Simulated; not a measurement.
# Li2Be2B2S6, r2SCAN: a self-consistent calculation at fixed positions

Program: an electronic-structure code (development build), plane waves with its own PAW datasets. The cell is a known structure type with other elements put in, at an estimated volume. It was generated, and needn't be a real material.

## Input

Lengths are in Å, energies in eV and positions fractional. Keys for the starting density, mixing and convergence are left out.

```yaml
crystal:
  lattice:
    - [5.552257, 0.0, 0.0]
    - [2.724987, 4.920049, 0.0]
    - [2.18486, 1.790429, 6.485699]
  atoms:
    - { symbol: Li, position: [0.7419, 0.1288, 0.1632] }
    - { symbol: Li, position: [0.2581, 0.8712, 0.8368] }
    - { symbol: Be, position: [0.3572, 0.7275, 0.3424] }
    - { symbol: Be, position: [0.6428, 0.2725, 0.6576] }
    - { symbol: B, position: [0.0705, 0.403, 0.2692] }
    - { symbol: B, position: [0.9295, 0.597, 0.7308] }
    - { symbol: S, position: [0.1246, 0.688, 0.20826] }
    - { symbol: S, position: [0.8754, 0.312, 0.79174] }
    - { symbol: S, position: [0.3294, 0.0983, 0.2598] }
    - { symbol: S, position: [0.6706, 0.9017, 0.7402] }
    - { symbol: S, position: [0.2565, 0.5768, 0.66029] }
    - { symbol: S, position: [0.7435, 0.4232, 0.33971] }
kpoints:
  mp_grid: { grid: [4, 4, 3], shift: [0.5, 0.5, 0.5] }
magnetization:
  spin_polarized: false
scf:
  occupations: { method: gaussian, width: 0.0801 }
  lower_state_search: "off"
hamiltonian:
  pseudopotentials: { kind: paw }
  xc: r2scan
basis:
  ecutwfc: 500
```

## Result

- Free energy: -6352.6334 eV per cell, -529.3861 eV per atom (its zero depends on the PAW datasets)
- Energy extrapolated to zero smearing: -6352.6334 eV per cell
- Valence electrons: 52
- k-points at the start of the run: 24
- Spin: not polarised

Electrons near each atom are the smooth valence density's integral over a sphere (radii in Å: Li 1.40, Be 1.31, B 1.15, S 1.32). The spheres may overlap, only waves up to 11 Å⁻¹ are summed, and the values aren't ionic charges.

| Atom | Electrons |
|---|---|
| Li 1 | 3.07 |
| Li 2 | 3.07 |
| Be 3 | 3.04 |
| Be 4 | 3.04 |
| B 5 | 4.13 |
| B 6 | 4.13 |
| S 7 | 5.90 |
| S 8 | 5.90 |
| S 9 | 5.92 |
| S 10 | 5.92 |
| S 11 | 5.91 |
| S 12 | 5.91 |

Long-wave Fourier components of the smooth valence density, as its integral over the cell times exp(-iG·r), in electrons:

| h k l | d, Å | Re | Im |
|---|---|---|---|
| 0 0 1 | 6.486 | -2.98 | 0.00 |
| 1 0 0 | 4.795 | 3.73 | 0.00 |
| 0 1 0 | 4.743 | -4.41 | 0.00 |
| 1 1 1 | 4.595 | -0.96 | 0.00 |
| 0 1 1 | 4.431 | 0.91 | 0.00 |
| 1 1 0 | 4.423 | 0.89 | 0.00 |
| 1 0 1 | 4.187 | -2.91 | 0.00 |
| 1 0 -1 | 3.593 | 5.53 | 0.00 |
| 0 1 -1 | 3.419 | 7.45 | 0.00 |
| 1 1 2 | 3.312 | 14.7 | 0.00 |
| 0 0 2 | 3.243 | -19.1 | 0.00 |
| 1 1 -1 | 3.125 | 0.59 | 0.00 |
| 0 1 2 | 3.087 | 2.70 | 0.00 |
| 1 0 2 | 2.909 | -4.18 | 0.00 |

This state isn't known to be the ground state.
